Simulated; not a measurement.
# CaI, a composed functional: a self-consistent calculation at fixed positions

Program: an electronic-structure code (development build), plane waves with its own PAW datasets. The system is an isolated atom, molecule or cluster in a periodic box.

## Input

Lengths are in Å, energies in eV and positions fractional. Keys for the starting density, mixing and convergence are left out.

```yaml
crystal:
  lattice:
    - [11.244226, 0.0, 0.0]
    - [0.0, 10.859551, 0.0]
    - [0.0, 0.0, 15.045515]
  atoms:
    - { symbol: Ca, position: [0.169696, 0.20612, 0.397382] }
    - { symbol: I, position: [0.195983, 0.255018, 0.14569] }
kpoints:
  mp_grid: { grid: [1, 1, 1], shift: [0.0, 0.0, 0.0] }
magnetization:
  spin_polarized: false
scf:
  occupations: { method: fermi_dirac, width: 0.0116 }
  lower_state_search: "off"
hamiltonian:
  pseudopotentials: { kind: paw }
  xc:
    exchange: { pbe: { weight: 1.0, kappa: 0.938, mu: 0.224 } }
    correlation: pbesol
basis:
  ecutwfc: 420
```

## Result

- Free energy: -9351.4128 eV per cell, -4675.7064 eV per atom (its zero depends on the PAW datasets)
- Energy extrapolated to zero smearing: -9351.4048 eV per cell
- Valence electrons: 27
- k-points at the start of the run: 1
- Spin: not polarised

Electrons near each atom are the smooth valence density's integral over a sphere (radii in Å: Ca 1.40, I 1.40). The spheres may overlap, only waves up to 11 Å⁻¹ are summed, and the values aren't ionic charges.

| Atom | Electrons |
|---|---|
| Ca 1 | 8.17 |
| I 2 | 15.02 |

Long-wave Fourier components of the smooth valence density, as its integral over the cell times exp(-iG·r), in electrons:

| h k l | d, Å | Re | Im |
|---|---|---|---|
| 0 0 1 | 15.046 | 3.05 | -19.1 |
| 1 0 0 | 11.244 | 9.89 | -23.6 |
| 0 1 0 | 10.860 | 1.91 | -25.2 |
| 1 0 1 | 9.007 | -16.8 | -10.0 |
| 1 0 -1 | 9.007 | 16.7 | 3.59 |
| 0 1 1 | 8.806 | -20.0 | -4.18 |
| 0 1 -1 | 8.806 | 15.7 | -2.18 |
| 1 1 0 | 7.811 | -21.1 | -10.8 |
| 1 -1 0 | 7.811 | 23.0 | 7.66 |
| 0 0 2 | 7.523 | -1.83 | -7.23 |
| 1 1 1 | 6.933 | -11.5 | 17.0 |
| 1 1 -1 | 6.933 | 2.95 | -13.4 |
| 1 -1 1 | 6.933 | 7.90 | -14.4 |
| 1 -1 -1 | 6.933 | -3.25 | 18.2 |

This state isn't known to be the ground state.
